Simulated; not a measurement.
# GeAuPr, r2SCAN: a self-consistent calculation at fixed positions

Program: an electronic-structure code (development build), plane waves with its own PAW datasets. The cell is a known structure type with other elements put in, at an estimated volume. It was generated, and needn't be a real material.

## Input

Lengths are in Å, energies in eV and positions fractional. Keys for the starting density, mixing and convergence are left out.

```yaml
crystal:
  lattice:
    - [0.0, 3.215156, 3.215156]
    - [3.215156, 0.0, 3.215156]
    - [3.215156, 3.215156, 0.0]
  atoms:
    - { symbol: Ge, position: [0.0, 0.0, 0.0] }
    - { symbol: Au, position: [0.25, 0.25, 0.25] }
    - { symbol: Pr, position: [0.5, 0.5, 0.5] }
kpoints:
  mp_grid: { grid: [5, 5, 5], shift: [0.0, 0.0, 0.0] }
magnetization:
  spin_polarized: false
scf:
  occupations: { method: cold, width: 0.0521 }
  lower_state_search: "off"
hamiltonian:
  pseudopotentials: { kind: paw }
  xc: r2scan
basis:
  ecutwfc: 500
```

## Result

- Free energy: -24415.6511 eV per cell, -8138.5504 eV per atom (its zero depends on the PAW datasets)
- Energy extrapolated to zero smearing: -24415.6510 eV per cell
- Valence electrons: 46
- k-points at the start of the run: 10
- Spin: not polarised

Electrons near each atom are the smooth valence density's integral over a sphere (radii in Å: Ge 1.40, Au 1.40, Pr 1.40). The spheres may overlap, only waves up to 11 Å⁻¹ are summed, and the values aren't ionic charges.

| Atom | Electrons |
|---|---|
| Ge 1 | 12.93 |
| Au 2 | 18.17 |
| Pr 3 | 10.59 |

Long-wave Fourier components of the smooth valence density, as the integral over the cell of the density times exp(-iG·r), in electrons:

| h k l | d, Å | Re | Im |
|---|---|---|---|
| 0 0 1 | 3.712 | 3.59 | -13.8 |
| 0 1 0 | 3.712 | 3.59 | -13.8 |
| 1 0 0 | 3.712 | 3.59 | -13.8 |
| 1 1 1 | 3.712 | 3.59 | 13.8 |
| 0 1 1 | 3.215 | 3.77 | 0.00 |
| 1 0 1 | 3.215 | 3.77 | 0.00 |
| 1 1 0 | 3.215 | 3.77 | 0.00 |
| 0 1 -1 | 2.273 | 19.9 | 0.00 |
| 1 0 -1 | 2.273 | 19.9 | 0.00 |
| 1 1 2 | 2.273 | 19.9 | 0.00 |
| 1 -1 0 | 2.273 | 19.9 | 0.00 |
| 1 2 1 | 2.273 | 19.9 | 0.00 |
| 2 1 1 | 2.273 | 19.9 | 0.00 |
| 0 1 2 | 1.939 | 4.93 | 6.56 |

This state isn't known to be the ground state. Spin polarisation was switched off, and a magnetic state may lie much lower.
